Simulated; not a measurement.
# Yb3Pd3Tl3, PBE: a self-consistent calculation at fixed positions

Program: an electronic-structure code (development build), plane waves with its own PAW datasets. The cell matches entry 1523615 of the Crystallography Open Database, at 0.995 times its volume per atom.

## Input

Lengths are in Å, energies in eV and positions fractional. Keys for the starting density, mixing and convergence are left out.

```yaml
crystal:
  lattice:
    - [3.852968, 6.673537, 0.0]
    - [-3.852968, 6.673537, 0.0]
    - [0.0, 0.0, 3.892402]
  atoms:
    - { symbol: Yb, position: [0.585, 0.415, 0.5] }
    - { symbol: Yb, position: [0.415, 0.0, 0.5] }
    - { symbol: Yb, position: [0.0, 0.585, 0.5] }
    - { symbol: Pd, position: [0.0, 0.0, 0.5] }
    - { symbol: Pd, position: [0.3333, 0.3334, 0.0] }
    - { symbol: Pd, position: [0.6667, 0.6666, 0.0] }
    - { symbol: Tl, position: [0.245, 0.755, 0.0] }
    - { symbol: Tl, position: [0.755, 0.0, 0.0] }
    - { symbol: Tl, position: [0.0, 0.245, 0.0] }
kpoints:
  mp_grid: { grid: [3, 3, 5], shift: [0.0, 0.0, 0.5] }
magnetization:
  spin_polarized: false
scf:
  occupations: { method: fermi_dirac }
  lower_state_search: "off"
hamiltonian:
  pseudopotentials: { kind: paw }
  xc: pbe
basis:
  ecutwfc: 420
```

## Result

- Free energy: -96641.0699 eV per cell, -10737.8967 eV per atom (its zero depends on the PAW datasets)
- Energy extrapolated to zero smearing: -96640.8664 eV per cell
- Valence electrons: 165
- k-points at the start of the run: 12
- Spin: not polarised

Electrons near each atom are the smooth valence density's integral over a sphere (radii in Å: Yb 1.40, Pd 1.40, Tl 1.40). The spheres may overlap, only waves up to 11 Å⁻¹ are summed, and the values aren't ionic charges.

| Atom | Electrons |
|---|---|
| Yb 1 | 22.02 |
| Yb 2 | 22.02 |
| Yb 3 | 22.02 |
| Pd 4 | 17.50 |
| Pd 5 | 17.30 |
| Pd 6 | 17.30 |
| Tl 7 | 11.44 |
| Tl 8 | 11.45 |
| Tl 9 | 11.44 |

Long-wave Fourier components of the smooth valence density, as its integral over the cell times exp(-iG·r), in electrons:

| h k l | d, Å | Re | Im |
|---|---|---|---|
| 1 0 0 | 6.673 | -3.80 | 0.00 |
| 1 1 0 | 6.673 | -3.80 | 0.00 |
| 0 1 0 | 6.673 | -3.82 | 0.00 |
| 0 0 1 | 3.892 | -16.0 | 0.00 |
| 2 1 0 | 3.853 | 10.0 | 18.5 |
| 1 -1 0 | 3.853 | 10.0 | -18.5 |
| 1 2 0 | 3.853 | 10.0 | -18.5 |
| 1 0 1 | 3.362 | -4.58 | 0.00 |
| 1 0 -1 | 3.362 | -4.58 | 0.00 |
| 1 1 1 | 3.362 | -4.58 | 0.00 |
| 1 1 -1 | 3.362 | -4.58 | 0.00 |
| 0 1 1 | 3.362 | -4.59 | 0.00 |
| 0 1 -1 | 3.362 | -4.59 | 0.00 |
| 2 0 0 | 3.337 | 26.5 | 0.00 |

This state isn't known to be the ground state.
